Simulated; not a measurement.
# Br2Sb2O8, r2SCAN: a self-consistent calculation at fixed positions

Program: an electronic-structure code (development build), plane waves with its own PAW datasets. The cell is a known structure type with other elements put in, at an estimated volume. It was generated, and needn't be a real material.

## Input

Lengths are in Å, energies in eV and positions fractional. Keys for the starting density, mixing and convergence are left out.

```yaml
crystal:
  lattice:
    - [5.020307, 0.0, 0.0]
    - [0.0, 7.251904, 0.0]
    - [-0.344122, 0.0, 5.546863]
  atoms:
    - { symbol: Br, position: [0.7172, 0.25, 0.1101] }
    - { symbol: Br, position: [0.2828, 0.75, 0.8899] }
    - { symbol: Sb, position: [0.2067, 0.25, 0.6782] }
    - { symbol: Sb, position: [0.7933, 0.75, 0.3218] }
    - { symbol: O, position: [0.8348, 0.25, 0.819] }
    - { symbol: O, position: [0.1652, 0.75, 0.181] }
    - { symbol: O, position: [0.3699, 0.25, 0.0375] }
    - { symbol: O, position: [0.6301, 0.75, 0.9625] }
    - { symbol: O, position: [0.8069, 0.0625, 0.2847] }
    - { symbol: O, position: [0.1931, 0.5625, 0.7153] }
    - { symbol: O, position: [0.1931, 0.9375, 0.7153] }
    - { symbol: O, position: [0.8069, 0.4375, 0.2847] }
kpoints:
  mp_grid: { grid: [4, 3, 3], shift: [0.0, 0.5, 0.5] }
magnetization:
  spin_polarized: false
scf:
  occupations: { method: fermi_dirac }
  lower_state_search: "off"
hamiltonian:
  pseudopotentials: { kind: paw }
  xc: r2scan
basis:
  ecutwfc: 500
```

## Result

- Free energy: -23109.8677 eV per cell, -1925.8223 eV per atom (its zero depends on the PAW datasets)
- Energy extrapolated to zero smearing: -23109.8669 eV per cell
- Valence electrons: 92
- k-points at the start of the run: 14
- Spin: not polarised

Electrons near each atom are the smooth valence density's integral over a sphere (radii in Å: Br 1.40, Sb 1.40, O 0.95). The spheres may overlap, only waves up to 11 Å⁻¹ are summed, and the values aren't ionic charges.

| Atom | Electrons |
|---|---|
| Br 1 | 8.14 |
| Br 2 | 8.14 |
| Sb 3 | 12.92 |
| Sb 4 | 12.92 |
| O 5 | 5.76 |
| O 6 | 5.76 |
| O 7 | 5.74 |
| O 8 | 5.74 |
| O 9 | 5.73 |
| O 10 | 5.73 |
| O 11 | 5.73 |
| O 12 | 5.73 |

Long-wave Fourier components of the smooth valence density, as its integral over the cell times exp(-iG·r), in electrons:

| h k l | d, Å | Re | Im |
|---|---|---|---|
| 0 0 1 | 5.547 | 7.50 | 0.00 |
| 1 0 0 | 5.011 | 10.2 | 0.00 |
| 0 1 1 | 4.406 | 13.9 | 0.00 |
| 0 1 -1 | 4.406 | -13.9 | 0.00 |
| 1 1 0 | 4.122 | -4.35 | 0.00 |
| 1 -1 0 | 4.122 | 4.35 | 0.00 |
| 1 0 -1 | 3.838 | -40.5 | 0.00 |
| 0 2 0 | 3.626 | -32.2 | 0.00 |
| 1 0 1 | 3.609 | 20.5 | 0.00 |
| 1 1 -1 | 3.392 | -0.94 | 0.00 |
| 1 -1 -1 | 3.392 | 0.94 | 0.00 |
| 1 1 1 | 3.231 | 15.8 | 0.00 |
| 1 -1 1 | 3.231 | -15.8 | 0.00 |
| 0 2 1 | 3.035 | -11.3 | 0.00 |

This state isn't known to be the ground state.
